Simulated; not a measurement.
# Rb2O6C2H2, r2SCAN: a self-consistent calculation at fixed positions

Program: an electronic-structure code (development build), plane waves with its own PAW datasets. The cell is strained, with displaced atoms. It was generated, and needn't be a real material.

## Input

Lengths are in Å, energies in eV and positions fractional. Keys for the starting density, mixing and convergence are left out.

```yaml
crystal:
  lattice:
    - [-0.156502, 5.965154, 0.04406]
    - [7.61244, 3.15058, -0.017305]
    - [1.015378, -0.005614, -3.868077]
  atoms:
    - { symbol: Rb, position: [0.31862, 0.323017, 0.719117] }
    - { symbol: Rb, position: [0.66095, 0.683147, 0.3217] }
    - { symbol: O, position: [0.809913, 0.370433, 0.923628] }
    - { symbol: O, position: [0.203431, 0.625293, 0.116953] }
    - { symbol: O, position: [0.716339, 0.132423, 0.257066] }
    - { symbol: O, position: [0.287271, 0.841473, 0.743715] }
    - { symbol: O, position: [0.095099, 0.159447, 0.267474] }
    - { symbol: O, position: [0.888375, 0.846642, 0.743122] }
    - { symbol: C, position: [0.85707, 0.231271, 0.160278] }
    - { symbol: C, position: [0.140025, 0.756513, 0.871698] }
    - { symbol: H, position: [0.834295, 0.029949, 0.492001] }
    - { symbol: H, position: [0.165892, 0.95732, 0.527333] }
kpoints:
  mp_grid: { grid: [3, 3, 5], shift: [0.5, 0.0, 0.0] }
magnetization:
  spin_polarized: false
scf:
  occupations: { method: fermi_dirac }
  lower_state_search: "off"
hamiltonian:
  pseudopotentials: { kind: paw }
  xc: r2scan
basis:
  ecutwfc: 500
```

## Result

- Free energy: -10504.6026 eV per cell, -875.3835 eV per atom (its zero depends on the PAW datasets)
- Energy extrapolated to zero smearing: -10504.6026 eV per cell
- Valence electrons: 64
- k-points at the start of the run: 23
- Spin: not polarised

Electrons near each atom are the smooth valence density's integral over a sphere (radii in Å: Rb 1.40, O 0.95, C 1.06, H 0.66). The spheres may overlap, only waves up to 11 Å⁻¹ are summed, and the values aren't ionic charges.

| Atom | Electrons |
|---|---|
| Rb 1 | 7.46 |
| Rb 2 | 7.46 |
| O 3 | 6.01 |
| O 4 | 6.05 |
| O 5 | 5.94 |
| O 6 | 5.96 |
| O 7 | 5.88 |
| O 8 | 5.77 |
| C 9 | 5.65 |
| C 10 | 5.59 |
| H 11 | 0.76 |
| H 12 | 0.73 |

Long-wave Fourier components of the smooth valence density, as the integral over the cell of the density times exp(-iG·r), in electrons:

| h k l | d, Å | Re | Im |
|---|---|---|---|
| 0 1 0 | 7.431 | 1.09 | 0.55 |
| 1 0 0 | 5.538 | 8.39 | 0.01 |
| 1 1 0 | 5.536 | 9.42 | 0.23 |
| 0 0 1 | 3.862 | 5.67 | -0.84 |
| 0 1 1 | 3.860 | -13.1 | -1.35 |
| 1 -1 0 | 3.812 | -1.08 | 3.02 |
| 1 2 0 | 3.810 | 0.45 | 1.72 |
| 0 2 0 | 3.715 | -17.1 | -0.28 |
| 1 0 -1 | 3.345 | -4.18 | -0.14 |
| 1 1 1 | 3.299 | 0.15 | -0.36 |
| 0 1 -1 | 3.113 | 1.35 | -0.89 |
| 0 2 1 | 3.110 | -30.8 | 0.58 |
| 1 1 -1 | 3.051 | 11.5 | 1.82 |
| 1 -1 -1 | 3.050 | -23.5 | -1.66 |

This state isn't known to be the ground state.
